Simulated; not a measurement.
# Al3Ce3Rh3, PBE: a self-consistent calculation at fixed positions

Program: an electronic-structure code (development build), plane waves with its own PAW datasets. The cell is a known structure type with other elements put in, then strained and with its atoms displaced. It was generated, and needn't be a real material.

## Input

Lengths are in Å, energies in eV and positions fractional. Keys for the starting density, mixing and convergence are left out.

```yaml
crystal:
  lattice:
    - [3.644901, 6.067078, -0.031617]
    - [-3.691323, 6.09388, -0.017931]
    - [-0.008024, -0.016772, 4.24494]
  atoms:
    - { symbol: Al, position: [0.230547, 0.778327, 0.484494] }
    - { symbol: Al, position: [0.770425, 0.985081, 0.506614] }
    - { symbol: Al, position: [0.004017, 0.231006, 0.493729] }
    - { symbol: Ce, position: [0.564124, 0.419976, 0.994627] }
    - { symbol: Ce, position: [0.424847, 0.005506, 0.994771] }
    - { symbol: Ce, position: [0.991698, 0.568461, 0.017283] }
    - { symbol: Rh, position: [0.342751, 0.337189, 0.501891] }
    - { symbol: Rh, position: [0.672722, 0.655462, 0.482328] }
    - { symbol: Rh, position: [0.998012, 0.988532, 0.990909] }
kpoints:
  mp_grid: { grid: [3, 3, 4], shift: [0.5, 0.0, 0.5] }
magnetization:
  spin_polarized: false
scf:
  occupations: { method: fermi_dirac }
  lower_state_search: "off"
hamiltonian:
  pseudopotentials: { kind: paw }
  xc: pbe
basis:
  ecutwfc: 420
```

## Result

- Free energy: -40555.2419 eV per cell, -4506.1380 eV per atom (its zero depends on the PAW datasets)
- Energy extrapolated to zero smearing: -40554.9811 eV per cell
- Valence electrons: 96
- k-points at the start of the run: 18
- Spin: not polarised

Electrons near each atom are the smooth valence density's integral over a sphere (radii in Å: Al 1.40, Ce 1.40, Rh 1.40). The spheres may overlap, only waves up to 11 Å⁻¹ are summed, and the values aren't ionic charges.

| Atom | Electrons |
|---|---|
| Al 1 | 2.09 |
| Al 2 | 2.12 |
| Al 3 | 2.07 |
| Ce 4 | 9.40 |
| Ce 5 | 9.36 |
| Ce 6 | 9.38 |
| Rh 7 | 16.29 |
| Rh 8 | 16.27 |
| Rh 9 | 16.28 |

Long-wave Fourier components of the smooth valence density, as its integral over the cell times exp(-iG·r), in electrons:

| h k l | d, Å | Re | Im |
|---|---|---|---|
| 0 1 0 | 6.302 | -5.90 | -0.04 |
| 1 0 0 | 6.261 | -5.22 | 0.80 |
| 1 1 0 | 6.080 | -3.95 | 1.94 |
| 0 0 1 | 4.245 | 4.03 | -1.01 |
| 1 -1 0 | 3.668 | 29.5 | -11.5 |
| 1 2 0 | 3.559 | 29.3 | -6.44 |
| 2 1 0 | 3.537 | 27.9 | 5.91 |
| 1 0 -1 | 3.526 | 17.4 | -0.65 |
| 0 1 -1 | 3.522 | 17.9 | -1.41 |
| 0 1 1 | 3.519 | 21.1 | 2.56 |
| 1 0 1 | 3.501 | 19.7 | -0.20 |
| 1 1 -1 | 3.494 | 18.2 | -0.81 |
| 1 1 1 | 3.467 | 15.9 | 2.74 |
| 0 2 0 | 3.151 | 12.0 | 1.48 |

This state isn't known to be the ground state.
